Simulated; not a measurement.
# Ba2Ir2In8, r2SCAN: a self-consistent calculation at fixed positions

Program: an electronic-structure code (development build), plane waves with its own PAW datasets. The cell is a crystal's, with a point defect. It was generated, and needn't be a real material.

## Input

Lengths are in Å, energies in eV and positions fractional. Keys for the starting density, mixing and convergence are left out.

```yaml
crystal:
  lattice:
    - [8.650006, 4.8e-05, 8.9e-05]
    - [2.4e-05, 4.399757, -6.8e-05]
    - [8.2e-05, -0.000121, 7.913399]
  atoms:
    - { symbol: Ba, position: [0.246087, 0.970144, 0.609368] }
    - { symbol: Ba, position: [0.743243, 0.024077, 0.378848] }
    - { symbol: Ir, position: [0.263684, 0.002902, 0.182435] }
    - { symbol: In, position: [0.746899, 0.016135, 0.817841] }
    - { symbol: In, position: [0.06555, 0.47199, 0.308924] }
    - { symbol: In, position: [0.438315, 0.476908, 0.293555] }
    - { symbol: In, position: [0.572011, 0.496786, 0.70715] }
    - { symbol: In, position: [0.929424, 0.524656, 0.701275] }
    - { symbol: Ir, position: [0.239461, 0.499797, 0.952748] }
    - { symbol: In, position: [0.759512, 0.487114, 0.04423] }
    - { symbol: In, position: [0.997226, 0.97334, 0.007053] }
    - { symbol: In, position: [0.493293, 0.01121, 0.993416] }
kpoints:
  mp_grid: { grid: [2, 4, 3], shift: [0.0, 0.0, 0.0] }
magnetization:
  spin_polarized: false
scf:
  occupations: { method: fermi_dirac }
  lower_state_search: "off"
hamiltonian:
  pseudopotentials: { kind: paw }
  xc: r2scan
basis:
  ecutwfc: 500
```

## Result

- Free energy: -80721.5160 eV per cell, -6726.7930 eV per atom (its zero depends on the PAW datasets)
- Energy extrapolated to zero smearing: -80721.3977 eV per cell
- Valence electrons: 158
- k-points at the start of the run: 14
- Spin: not polarised

Electrons near each atom are the smooth valence density's integral over a sphere (radii in Å: Ba 1.40, Ir 1.40, In 1.40). The spheres may overlap, only waves up to 11 Å⁻¹ are summed, and the values aren't ionic charges.

| Atom | Electrons |
|---|---|
| Ba 1 | 7.38 |
| Ba 2 | 7.41 |
| Ir 3 | 16.00 |
| In 4 | 11.89 |
| In 5 | 11.43 |
| In 6 | 11.49 |
| In 7 | 11.54 |
| In 8 | 11.52 |
| Ir 9 | 15.71 |
| In 10 | 11.63 |
| In 11 | 11.57 |
| In 12 | 11.66 |

Long-wave Fourier components of the smooth valence density, as its integral over the cell times exp(-iG·r), in electrons:

| h k l | d, Å | Re | Im |
|---|---|---|---|
| 1 0 0 | 8.650 | -0.05 | -7.04 |
| 0 0 1 | 7.913 | 34.8 | -2.45 |
| 1 0 1 | 5.839 | -24.0 | -4.08 |
| 1 0 -1 | 5.839 | 23.6 | -5.70 |
| 0 1 0 | 4.400 | -8.26 | -2.71 |
| 2 0 0 | 4.325 | -11.4 | 1.27 |
| 0 0 2 | 3.957 | -6.90 | 0.89 |
| 1 1 0 | 3.922 | -1.19 | 2.32 |
| 1 -1 0 | 3.922 | -4.04 | -4.55 |
| 0 1 -1 | 3.845 | 14.4 | 4.76 |
| 0 1 1 | 3.845 | 5.43 | -4.66 |
| 2 0 1 | 3.795 | -7.78 | 2.90 |
| 2 0 -1 | 3.795 | -13.7 | 1.58 |
| 1 0 2 | 3.598 | -1.50 | -2.41 |

This state isn't known to be the ground state.
